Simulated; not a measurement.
# Pt, a composed functional: a self-consistent calculation at fixed positions

Program: an electronic-structure code (development build), plane waves with its own PAW datasets. The system is an isolated atom, molecule or cluster in a periodic box.

## Input

Lengths are in Å, energies in eV and positions fractional. Keys for the starting density, mixing and convergence are left out.

```yaml
crystal:
  lattice:
    - [10.439423, 0.0, 0.0]
    - [0.0, 10.198415, 0.0]
    - [0.0, 0.0, 11.470228]
  atoms:
    - { symbol: Pt, position: [0.335961, 0.765579, 0.826595] }
kpoints:
  mp_grid: { grid: [1, 1, 1], shift: [0.0, 0.0, 0.0] }
magnetization:
  spin_polarized: false
scf:
  occupations: { method: fermi_dirac }
  lower_state_search: "off"
hamiltonian:
  pseudopotentials: { kind: paw }
  xc: { exchange: slater, correlation: pbe }
basis:
  ecutwfc: 420
```

## Result

- Free energy: -12145.0651 eV per cell, -12145.0651 eV per atom (its zero depends on the PAW datasets)
- Energy extrapolated to zero smearing: -12144.8567 eV per cell
- Valence electrons: 18
- k-points at the start of the run: 1
- Spin: not polarised

Electrons near each atom are the smooth valence density's integral over a sphere (radii in Å: Pt 1.40). The spheres may overlap, only waves up to 11 Å⁻¹ are summed, and the values aren't ionic charges.

| Atom | Electrons |
|---|---|
| Pt 1 | 16.49 |

Long-wave Fourier components of the smooth valence density, as its integral over the cell times exp(-iG·r), in electrons:

| h k l | d, Å | Re | Im |
|---|---|---|---|
| 0 0 1 | 11.470 | 8.01 | 15.3 |
| 1 0 0 | 10.439 | -8.83 | -14.7 |
| 0 1 0 | 10.198 | 1.67 | 17.1 |
| 1 0 1 | 7.721 | 8.63 | -14.1 |
| 1 0 -1 | 7.721 | -16.5 | 0.97 |
| 0 1 1 | 7.622 | -13.8 | 9.03 |
| 0 1 -1 | 7.622 | 15.3 | 6.17 |
| 1 1 0 | 7.295 | 13.2 | -9.75 |
| 1 -1 0 | 7.295 | -14.8 | 7.01 |
| 1 1 1 | 6.156 | 14.2 | 6.89 |
| 1 1 -1 | 6.156 | -2.46 | -15.6 |
| 1 -1 1 | 6.156 | -12.6 | -9.52 |
| 1 -1 -1 | 6.156 | -0.62 | 15.8 |
| 0 0 2 | 5.735 | -8.85 | 12.7 |

This state isn't known to be the ground state.
